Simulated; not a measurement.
# Cu2Si2O6, PBE: a self-consistent calculation at fixed positions

Program: an electronic-structure code (development build), plane waves with its own PAW datasets. The cell is a known structure type with other elements put in, at an estimated volume. It was generated, and needn't be a real material.

## Input

Lengths are in Å, energies in eV and positions fractional. Keys for the starting density, mixing and convergence are left out.

```yaml
crystal:
  lattice:
    - [5.080152, 0.0, 0.0]
    - [-2.540076, 4.399543, 0.0]
    - [0.0, -2.933025, 5.465718]
  atoms:
    - { symbol: Cu, position: [0.0, 0.0, 0.0] }
    - { symbol: Cu, position: [0.5, 0.0, 0.5] }
    - { symbol: Si, position: [0.25, 0.5, 0.75] }
    - { symbol: Si, position: [0.75, 0.5, 0.25] }
    - { symbol: O, position: [0.5181, 0.5, 0.75] }
    - { symbol: O, position: [0.25, 0.7681, 0.75] }
    - { symbol: O, position: [0.9819, 0.2319, 0.75] }
    - { symbol: O, position: [0.4819, 0.5, 0.25] }
    - { symbol: O, position: [0.75, 0.2319, 0.25] }
    - { symbol: O, position: [0.0181, 0.7681, 0.25] }
kpoints:
  mp_grid: { grid: [4, 5, 4], shift: [0.5, 0.5, 0.5] }
magnetization:
  spin_polarized: false
scf:
  occupations: { method: fermi_dirac }
  lower_state_search: "off"
hamiltonian:
  pseudopotentials: { kind: paw }
  xc: pbe
basis:
  ecutwfc: 420
```

## Result

- Free energy: -17914.7657 eV per cell, -1791.4766 eV per atom (its zero depends on the PAW datasets)
- Energy extrapolated to zero smearing: -17914.6402 eV per cell
- Valence electrons: 82
- k-points at the start of the run: 40
- Spin: not polarised

Electrons near each atom are the smooth valence density's integral over a sphere (radii in Å: Cu 1.40, Si 1.40, O 0.95). The spheres may overlap, only waves up to 11 Å⁻¹ are summed, and the values aren't ionic charges.

| Atom | Electrons |
|---|---|
| Cu 1 | 17.86 |
| Cu 2 | 17.86 |
| Si 3 | 10.59 |
| Si 4 | 10.59 |
| O 5 | 5.97 |
| O 6 | 5.97 |
| O 7 | 5.97 |
| O 8 | 5.97 |
| O 9 | 5.97 |
| O 10 | 5.97 |

Long-wave Fourier components of the smooth valence density, as its integral over the cell times exp(-iG·r), in electrons:

| h k l | d, Å | Re | Im |
|---|---|---|---|
| 0 1 0 | 3.877 | 20.4 | 0.00 |
| 1 0 -1 | 3.877 | 20.4 | 0.00 |
| 1 -1 1 | 3.877 | 20.4 | 0.00 |
| 0 1 -2 | 2.999 | 38.0 | 0.00 |
| 1 0 1 | 2.999 | 38.0 | 0.00 |
| 1 -1 -1 | 2.999 | 38.0 | 0.00 |
| 0 0 2 | 2.733 | 0.20 | 0.00 |
| 1 1 -1 | 2.540 | 18.0 | 0.00 |
| 1 -2 1 | 2.540 | 18.0 | 0.00 |
| 2 -1 0 | 2.540 | 18.0 | 0.00 |
| 1 1 -2 | 2.304 | -16.1 | 0.00 |
| 1 -2 2 | 2.304 | 16.1 | 0.00 |
| 2 -1 1 | 2.304 | -16.1 | 0.00 |
| 2 -1 -1 | 2.304 | 16.1 | 0.00 |

This state isn't known to be the ground state.
